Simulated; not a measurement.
# Hf2, a composed functional: a self-consistent calculation at fixed positions

Program: an electronic-structure code (development build), plane waves with its own PAW datasets. The cell matches entry 1539076 of the Crystallography Open Database, at 1.025 times its volume per atom.

## Input

Lengths are in Å, energies in eV and positions fractional. Keys for the starting density, mixing and convergence are left out.

```yaml
crystal:
  lattice:
    - [3.22289185, 0.0, 0.0]
    - [-1.61144593, 2.79110259, 0.0]
    - [0.0, 0.0, 5.09296366]
  atoms:
    - { symbol: Hf, position: [0.3333, 0.6667, 0.25] }
    - { symbol: Hf, position: [0.6666, 0.3333, 0.75] }
kpoints:
  mp_grid: { grid: [6, 6, 4], shift: [0.0, 0.0, 0.5] }
magnetization:
  spin_polarized: false
scf:
  occupations: { method: fermi_dirac }
  lower_state_search: "off"
hamiltonian:
  pseudopotentials: { kind: paw }
  xc:
    exchange: { pbe: { weight: 1.0, kappa: 0.839, mu: 0.1524 } }
    correlation: lyp
basis:
  ecutwfc: 420
```

## Result

- Free energy: -31229.8793 eV per cell, -15614.9396 eV per atom (its zero depends on the PAW datasets)
- Energy extrapolated to zero smearing: -31229.8417 eV per cell
- Valence electrons: 52
- k-points at the start of the run: 26
- Spin: not polarised

Electrons near each atom are the smooth valence density's integral over a sphere (radii in Å: Hf 1.40). The spheres may overlap, only waves up to 11 Å⁻¹ are summed, and the values aren't ionic charges.

| Atom | Electrons |
|---|---|
| Hf 1 | 23.99 |
| Hf 2 | 23.99 |

Long-wave Fourier components of the smooth valence density, as its integral over the cell times exp(-iG·r), in electrons:

| h k l | d, Å | Re | Im |
|---|---|---|---|
| 1 0 0 | 2.791 | -16.6 | -0.01 |
| 1 -1 0 | 2.791 | -16.6 | -0.01 |
| 0 1 0 | 2.791 | -16.6 | 0.00 |
| 0 0 2 | 2.546 | -30.7 | 0.00 |
| 1 0 1 | 2.448 | -25.7 | -0.01 |
| 1 0 -1 | 2.448 | 25.7 | 0.01 |
| 1 -1 1 | 2.448 | 25.7 | 0.01 |
| 1 -1 -1 | 2.448 | -25.7 | -0.01 |
| 0 1 1 | 2.448 | 25.7 | 0.00 |
| 0 1 -1 | 2.448 | -25.7 | 0.00 |
| 1 0 2 | 1.881 | 11.4 | 0.00 |
| 1 0 -2 | 1.881 | 11.4 | 0.00 |
| 1 -1 2 | 1.881 | 11.4 | 0.00 |
| 1 -1 -2 | 1.881 | 11.4 | 0.00 |

This state isn't known to be the ground state.
